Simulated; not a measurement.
# KO2Cr, a composed functional: a self-consistent calculation at fixed positions

Program: an electronic-structure code (development build), plane waves with its own PAW datasets. The cell is disordered. It was generated, and needn't be a real material.

## Input

Lengths are in Å, energies in eV and positions fractional. Keys for the starting density, mixing and convergence are left out.

```yaml
crystal:
  lattice:
    - [4.172367, 0.134163, -0.093833]
    - [-0.007065, 3.565417, 0.35196]
    - [0.227976, 0.081719, 3.551311]
  atoms:
    - { symbol: K, position: [0.028829, 0.263179, 0.167622] }
    - { symbol: O, position: [0.522711, 0.083391, 0.448546] }
    - { symbol: O, position: [0.536302, 0.024089, 0.952975] }
    - { symbol: Cr, position: [0.539488, 0.555275, 0.692615] }
kpoints:
  mp_grid: { grid: [4, 5, 5], shift: [0.0, 0.0, 0.5] }
magnetization:
  spin_polarized: false
scf:
  occupations: { method: fermi_dirac, width: 0.0865 }
  lower_state_search: "off"
hamiltonian:
  pseudopotentials: { kind: paw }
  xc: { exchange: { rpw86: 0.42, b88: 0.58 }, correlation: lyp }
basis:
  ecutwfc: 420
```

## Result

- Free energy: -6078.2044 eV per cell, -1519.5511 eV per atom (its zero depends on the PAW datasets)
- Energy extrapolated to zero smearing: -6078.1296 eV per cell
- Valence electrons: 35
- k-points at the start of the run: 51
- Spin: not polarised

Electrons near each atom are the smooth valence density's integral over a sphere (radii in Å: K 1.40, O 0.95, Cr 1.40). The spheres may overlap, only waves up to 11 Å⁻¹ are summed, and the values aren't ionic charges.

| Atom | Electrons |
|---|---|
| K 1 | 8.16 |
| O 2 | 5.66 |
| O 3 | 5.65 |
| Cr 4 | 13.72 |

Long-wave Fourier components of the smooth valence density, as its integral over the cell times exp(-iG·r), in electrons:

| h k l | d, Å | Re | Im |
|---|---|---|---|
| 1 0 0 | 4.171 | -14.5 | 3.45 |
| 0 1 0 | 3.556 | -1.29 | -5.43 |
| 0 0 1 | 3.531 | -0.74 | 4.49 |
| 1 0 1 | 2.749 | 2.46 | -12.7 |
| 1 1 0 | 2.737 | -0.99 | -5.35 |
| 1 -1 0 | 2.676 | 1.27 | 4.16 |
| 0 1 1 | 2.670 | -3.96 | -9.25 |
| 1 0 -1 | 2.644 | 7.85 | 10.6 |
| 0 1 -1 | 2.368 | 9.29 | 4.99 |
| 1 1 1 | 2.298 | -2.05 | 5.62 |
| 1 -1 -1 | 2.203 | -4.55 | -3.62 |
| 2 0 0 | 2.085 | 14.7 | -6.61 |
| 1 -1 1 | 2.069 | -0.84 | 8.85 |
| 1 1 -1 | 2.049 | -4.07 | -6.79 |

This state isn't known to be the ground state.
